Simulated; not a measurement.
# Te8Nb4Mn4, PBE: a self-consistent calculation at fixed positions

Program: an electronic-structure code (development build), plane waves with its own PAW datasets. The cell is a known structure type with other elements put in, then strained and with its atoms displaced. It was generated, and needn't be a real material.

## Input

Lengths are in Å, energies in eV and positions fractional. Keys for the starting density, mixing and convergence are left out.

```yaml
crystal:
  lattice:
    - [7.13087, -0.114985, 0.11762]
    - [-0.099586, 6.139658, 0.147954]
    - [-0.189237, 0.192518, 7.919303]
  atoms:
    - { symbol: Te, position: [0.32195, 0.236901, 0.264817] }
    - { symbol: Te, position: [0.675634, 0.74574, 0.268495] }
    - { symbol: Te, position: [0.669928, 0.761911, 0.734728] }
    - { symbol: Te, position: [0.314796, 0.250468, 0.752164] }
    - { symbol: Te, position: [0.233214, 0.751103, 0.989777] }
    - { symbol: Te, position: [0.750044, 0.271034, 0.51293] }
    - { symbol: Te, position: [0.779519, 0.247946, 0.038165] }
    - { symbol: Te, position: [0.21929, 0.763756, 0.464439] }
    - { symbol: Nb, position: [0.023967, 0.53876, 0.194222] }
    - { symbol: Nb, position: [0.985778, 0.008283, 0.313062] }
    - { symbol: Nb, position: [0.983945, 0.496099, 0.807366] }
    - { symbol: Nb, position: [0.020299, 0.985414, 0.706471] }
    - { symbol: Mn, position: [0.111463, 0.355286, 0.495036] }
    - { symbol: Mn, position: [0.902906, 0.866541, 0.999489] }
    - { symbol: Mn, position: [0.897372, 0.641865, 0.495729] }
    - { symbol: Mn, position: [0.109312, 0.148882, 0.006527] }
kpoints:
  mp_grid: { grid: [3, 3, 3], shift: [0.5, 0.5, 0.0] }
magnetization:
  spin_polarized: false
scf:
  occupations: { method: fermi_dirac }
  lower_state_search: "off"
hamiltonian:
  pseudopotentials: { kind: paw }
  xc: pbe
basis:
  ecutwfc: 420
```

## Result

- Free energy: -89646.5211 eV per cell, -5602.9076 eV per atom (its zero depends on the PAW datasets)
- Energy extrapolated to zero smearing: -89646.2738 eV per cell
- Valence electrons: 240
- k-points at the start of the run: 14
- Spin: not polarised

Electrons near each atom are the smooth valence density's integral over a sphere (radii in Å: Te 1.40, Nb 1.40, Mn 1.40). The spheres may overlap, only waves up to 11 Å⁻¹ are summed, and the values aren't ionic charges.

| Atom | Electrons |
|---|---|
| Te 1 | 14.26 |
| Te 2 | 14.26 |
| Te 3 | 14.18 |
| Te 4 | 14.30 |
| Te 5 | 14.39 |
| Te 6 | 14.20 |
| Te 7 | 14.34 |
| Te 8 | 14.43 |
| Nb 9 | 11.62 |
| Nb 10 | 11.65 |
| Nb 11 | 11.44 |
| Nb 12 | 11.50 |
| Mn 13 | 15.06 |
| Mn 14 | 15.15 |
| Mn 15 | 15.35 |
| Mn 16 | 15.18 |

Long-wave Fourier components of the smooth valence density, as its integral over the cell times exp(-iG·r), in electrons:

| h k l | d, Å | Re | Im |
|---|---|---|---|
| 0 0 1 | 7.914 | -3.81 | -5.40 |
| 1 0 0 | 7.129 | 71.0 | -3.04 |
| 0 1 0 | 6.132 | 1.91 | 1.90 |
| 1 0 -1 | 5.313 | 4.05 | -1.35 |
| 1 0 1 | 5.280 | 3.51 | -4.53 |
| 0 1 1 | 4.965 | 20.5 | -1.02 |
| 0 1 -1 | 4.737 | 18.9 | -1.20 |
| 1 -1 0 | 4.723 | 19.7 | -5.35 |
| 1 1 0 | 4.578 | -19.1 | 0.10 |
| 1 -1 -1 | 4.132 | 8.06 | 1.37 |
| 1 1 1 | 4.019 | 18.8 | -2.76 |
| 1 -1 1 | 3.984 | 8.79 | 7.82 |
| 0 0 2 | 3.957 | 19.2 | 4.51 |
| 1 1 -1 | 3.909 | 12.7 | 3.73 |

This state isn't known to be the ground state.
